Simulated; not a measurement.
# Fe8Zr3, r2SCAN: a self-consistent calculation at fixed positions

Program: an electronic-structure code (development build), plane waves with its own PAW datasets. The cell is a crystal's, with a point defect. It was generated, and needn't be a real material.

## Input

Lengths are in Å, energies in eV and positions fractional. Keys for the starting density, mixing and convergence are left out.

```yaml
crystal:
  lattice:
    - [4.701169, -0.1044, -0.08523]
    - [-2.440998, 4.157409, -0.045131]
    - [-2.516591, 1.259084, 7.589337]
  atoms:
    - { symbol: Fe, position: [0.594974, 0.413494, 0.245147] }
    - { symbol: Fe, position: [0.593426, 0.950581, 0.248937] }
    - { symbol: Fe, position: [0.058208, 0.404527, 0.246] }
    - { symbol: Fe, position: [0.936568, 0.590157, 0.751838] }
    - { symbol: Fe, position: [0.403622, 0.052246, 0.754428] }
    - { symbol: Fe, position: [0.343182, 0.671267, 0.003423] }
    - { symbol: Fe, position: [0.661305, 0.33161, 0.999436] }
    - { symbol: Zr, position: [0.997285, 0.994393, 0.001004] }
    - { symbol: Fe, position: [0.494843, 0.497662, 0.499311] }
    - { symbol: Zr, position: [0.140319, 0.857892, 0.42726] }
    - { symbol: Zr, position: [0.856022, 0.137294, 0.575509] }
kpoints:
  mp_grid: { grid: [5, 5, 3], shift: [0.5, 0.5, 0.0] }
magnetization:
  spin_polarized: false
scf:
  occupations: { method: gaussian, width: 0.0548 }
  lower_state_search: "off"
hamiltonian:
  pseudopotentials: { kind: paw }
  xc: r2scan
basis:
  ecutwfc: 500
```

## Result

- Free energy: -48465.8783 eV per cell, -4405.9889 eV per atom (its zero depends on the PAW datasets)
- Energy extrapolated to zero smearing: -48465.8629 eV per cell
- Valence electrons: 164
- k-points at the start of the run: 38
- Spin: not polarised

Electrons near each atom are the smooth valence density's integral over a sphere (radii in Å: Fe 1.40, Zr 1.40). The spheres may overlap, only waves up to 11 Å⁻¹ are summed, and the values aren't ionic charges.

| Atom | Electrons |
|---|---|
| Fe 1 | 16.60 |
| Fe 2 | 16.64 |
| Fe 3 | 16.69 |
| Fe 4 | 16.30 |
| Fe 5 | 16.33 |
| Fe 6 | 16.33 |
| Fe 7 | 16.38 |
| Zr 8 | 10.13 |
| Fe 9 | 16.24 |
| Zr 10 | 10.37 |
| Zr 11 | 10.30 |

Long-wave Fourier components of the smooth valence density, as its integral over the cell times exp(-iG·r), in electrons:

| h k l | d, Å | Re | Im |
|---|---|---|---|
| 0 0 1 | 7.567 | 8.28 | -15.3 |
| 1 -1 -1 | 4.096 | -39.4 | 4.43 |
| 0 1 0 | 4.065 | -16.2 | -7.06 |
| 1 0 0 | 3.901 | -18.0 | 7.52 |
| 1 -1 0 | 3.889 | -20.0 | -12.0 |
| 1 0 -1 | 3.835 | -8.89 | -10.1 |
| 0 1 1 | 3.803 | -8.27 | 10.9 |
| 0 0 2 | 3.783 | -9.22 | -1.18 |
| 0 1 -1 | 3.394 | 6.37 | -10.4 |
| 1 -1 -2 | 3.371 | 17.6 | 11.5 |
| 1 0 1 | 3.189 | 4.51 | 10.5 |
| 1 0 -2 | 3.083 | -14.0 | -6.83 |
| 1 -1 1 | 3.049 | 6.97 | -5.05 |
| 0 1 2 | 2.978 | -12.3 | 7.82 |

This state isn't known to be the ground state.
